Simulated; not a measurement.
# SrFeO2, revPBE: a self-consistent calculation at fixed positions

Program: an electronic-structure code (development build), plane waves with its own PAW datasets. The cell matches entry 4124111 of the Crystallography Open Database, at 0.988 times its volume per atom.

## Input

Lengths are in Å, energies in eV and positions fractional. Keys for the starting density, mixing and convergence are left out.

```yaml
crystal:
  lattice:
    - [3.975218, 0.0, 0.0]
    - [0.0, 3.975218, 0.0]
    - [0.0, 0.0, 3.461009]
  atoms:
    - { symbol: Sr, position: [0.5, 0.5, 0.5] }
    - { symbol: Fe, position: [0.0, 0.0, 0.0] }
    - { symbol: O, position: [0.5, 0.0, 0.0] }
    - { symbol: O, position: [0.0, 0.5, 0.0] }
kpoints:
  mp_grid: { grid: [5, 5, 5], shift: [0.0, 0.0, 0.0] }
magnetization:
  spin_polarized: false
scf:
  occupations: { method: fermi_dirac, width: 0.1075 }
  lower_state_search: "off"
hamiltonian:
  pseudopotentials: { kind: paw }
  xc: revpbe
basis:
  ecutwfc: 420
```

## Result

- Free energy: -9172.0668 eV per cell, -2293.0167 eV per atom (its zero depends on the PAW datasets)
- Energy extrapolated to zero smearing: -9171.9569 eV per cell
- Valence electrons: 38
- k-points at the start of the run: 18
- Spin: not polarised

Electrons near each atom are the smooth valence density's integral over a sphere (radii in Å: Sr 1.40, Fe 1.40, O 0.95). The spheres may overlap, only waves up to 11 Å⁻¹ are summed, and the values aren't ionic charges.

| Atom | Electrons |
|---|---|
| Sr 1 | 8.13 |
| Fe 2 | 15.91 |
| O 3 | 5.65 |
| O 4 | 5.65 |

Long-wave Fourier components of the smooth valence density, as its integral over the cell times exp(-iG·r), in electrons:

| h k l | d, Å | Re | Im |
|---|---|---|---|
| 0 1 0 | 3.975 | 6.77 | 0.00 |
| 1 0 0 | 3.975 | 6.77 | 0.00 |
| 0 0 1 | 3.461 | 16.4 | 0.00 |
| 1 1 0 | 2.811 | 6.70 | 0.00 |
| 1 -1 0 | 2.811 | 6.70 | 0.00 |
| 0 1 1 | 2.610 | 14.2 | 0.00 |
| 0 1 -1 | 2.610 | 14.2 | 0.00 |
| 1 0 1 | 2.610 | 14.2 | 0.00 |
| 1 0 -1 | 2.610 | 14.2 | 0.00 |
| 1 1 1 | 2.182 | -0.48 | 0.00 |
| 1 1 -1 | 2.182 | -0.48 | 0.00 |
| 1 -1 1 | 2.182 | -0.48 | 0.00 |
| 1 -1 -1 | 2.182 | -0.48 | 0.00 |
| 0 2 0 | 1.988 | 16.6 | 0.00 |

This state isn't known to be the ground state.
